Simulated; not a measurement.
# Mg15O16, PBE: a self-consistent calculation at fixed positions

Program: an electronic-structure code (development build), plane waves with its own PAW datasets. The cell is a crystal's, with a point defect. It was generated, and needn't be a real material.

## Input

Lengths are in Å, energies in eV and positions fractional. Keys for the starting density, mixing and convergence are left out.

```yaml
crystal:
  lattice:
    - [-4.17256475, 4.17256475, 4.17256475]
    - [4.17256475, -4.17256475, 4.17256475]
    - [4.17256475, 4.17256475, -4.17256475]
  atoms:
    - { symbol: Mg, position: [0.0, 0.25, 0.75] }
    - { symbol: Mg, position: [0.0, 0.5, 0.5] }
    - { symbol: Mg, position: [0.0, 0.75, 0.25] }
    - { symbol: Mg, position: [0.25, 0.0, 0.75] }
    - { symbol: Mg, position: [0.25, 0.25, 0.5] }
    - { symbol: Mg, position: [0.25, 0.5, 0.25] }
    - { symbol: Mg, position: [0.25, 0.75, 0.0] }
    - { symbol: Mg, position: [0.5, 0.0, 0.5] }
    - { symbol: Mg, position: [0.5, 0.25, 0.25] }
    - { symbol: Mg, position: [0.5, 0.5, 0.0] }
    - { symbol: Mg, position: [0.5, 0.75, 0.75] }
    - { symbol: Mg, position: [0.75, 0.0, 0.25] }
    - { symbol: Mg, position: [0.75, 0.25, 0.0] }
    - { symbol: Mg, position: [0.75, 0.5, 0.75] }
    - { symbol: Mg, position: [0.75, 0.75, 0.5] }
    - { symbol: O, position: [0.5, 0.5, 0.5] }
    - { symbol: O, position: [0.5, 0.75, 0.25] }
    - { symbol: O, position: [0.5, 0.0, 0.0] }
    - { symbol: O, position: [0.5, 0.25, 0.75] }
    - { symbol: O, position: [0.75, 0.5, 0.25] }
    - { symbol: O, position: [0.75, 0.75, 0.0], spin: 0.3333 }
    - { symbol: O, position: [0.75, 0.0, 0.75], spin: 0.3333 }
    - { symbol: O, position: [0.75, 0.25, 0.5] }
    - { symbol: O, position: [0.0, 0.5, 0.0] }
    - { symbol: O, position: [0.0, 0.75, 0.75], spin: 0.3333 }
    - { symbol: O, position: [0.0, 0.0, 0.5] }
    - { symbol: O, position: [0.0, 0.25, 0.25], spin: 0.3333 }
    - { symbol: O, position: [0.25, 0.5, 0.75] }
    - { symbol: O, position: [0.25, 0.75, 0.5] }
    - { symbol: O, position: [0.25, 0.0, 0.25], spin: 0.3333 }
    - { symbol: O, position: [0.25, 0.25, 0.0], spin: 0.3333 }
kpoints:
  mp_grid: { grid: [3, 3, 3], shift: [0.5, 0.5, 0.5] }
magnetization:
  spin_polarized: true
scf:
  occupations: { method: fermi_dirac }
hamiltonian:
  pseudopotentials: { kind: paw }
  xc: pbe
basis:
  ecutwfc: 420
```

## Result

- Free energy: -37973.3771 eV per cell, -1224.9476 eV per atom (its zero depends on the PAW datasets)
- Energy extrapolated to zero smearing: -37973.2149 eV per cell
- Valence electrons: 246
- k-points at the start of the run: 4
- Spin: collinear

Electrons near each atom are the smooth valence density's integral over a sphere (radii in Å: Mg 1.40, O 0.95). The spheres may overlap, only waves up to 11 Å⁻¹ are summed, and the values aren't ionic charges. The spin moments are the program's own, from other spheres that don't overlap.

| Atom | Electrons | Spin moment, μB |
|---|---|---|
| Mg 1 | 9.83 | 0.00 |
| Mg 2 | 9.86 | 0.00 |
| Mg 3 | 9.83 | 0.00 |
| Mg 4 | 9.83 | 0.00 |
| Mg 5 | 9.83 | 0.00 |
| Mg 6 | 9.83 | 0.00 |
| Mg 7 | 9.83 | 0.00 |
| Mg 8 | 9.86 | 0.00 |
| Mg 9 | 9.83 | 0.00 |
| Mg 10 | 9.86 | 0.00 |
| Mg 11 | 9.83 | 0.00 |
| Mg 12 | 9.83 | 0.00 |
| Mg 13 | 9.83 | 0.00 |
| Mg 14 | 9.83 | 0.00 |
| Mg 15 | 9.83 | 0.00 |
| O 16 | 5.81 | 0.02 |
| O 17 | 5.80 | 0.05 |
| O 18 | 5.81 | 0.02 |
| O 19 | 5.80 | 0.05 |
| O 20 | 5.80 | 0.05 |
| O 21 | 5.70 | 0.21 |
| O 22 | 5.70 | 0.21 |
| O 23 | 5.80 | 0.05 |
| O 24 | 5.81 | 0.02 |
| O 25 | 5.70 | 0.21 |
| O 26 | 5.81 | 0.02 |
| O 27 | 5.70 | 0.21 |
| O 28 | 5.80 | 0.05 |
| O 29 | 5.80 | 0.05 |
| O 30 | 5.70 | 0.21 |
| O 31 | 5.70 | 0.21 |

Long-wave Fourier components of the smooth valence density, as the integral over the cell of the density times exp(-iG·r), in electrons:

| h k l | d, Å | Re | Im |
|---|---|---|---|
| 0 0 1 | 5.901 | -8.75 | 0.00 |
| 0 1 0 | 5.901 | -8.75 | 0.00 |
| 0 1 -1 | 5.901 | -8.75 | 0.00 |
| 1 0 0 | 5.901 | -8.75 | 0.00 |
| 1 0 -1 | 5.901 | -8.75 | 0.00 |
| 1 -1 0 | 5.901 | -8.75 | 0.00 |
| 1 1 -1 | 4.173 | -8.06 | 0.00 |
| 1 -1 1 | 4.173 | -8.06 | 0.00 |
| 1 -1 -1 | 4.173 | -8.06 | 0.00 |
| 0 1 1 | 3.407 | -7.44 | 0.00 |
| 0 1 -2 | 3.407 | -7.44 | 0.00 |
| 1 0 1 | 3.407 | -7.44 | 0.00 |
| 1 0 -2 | 3.407 | -7.44 | 0.00 |
| 1 -2 0 | 3.407 | -7.44 | 0.00 |

This state isn't known to be the ground state.
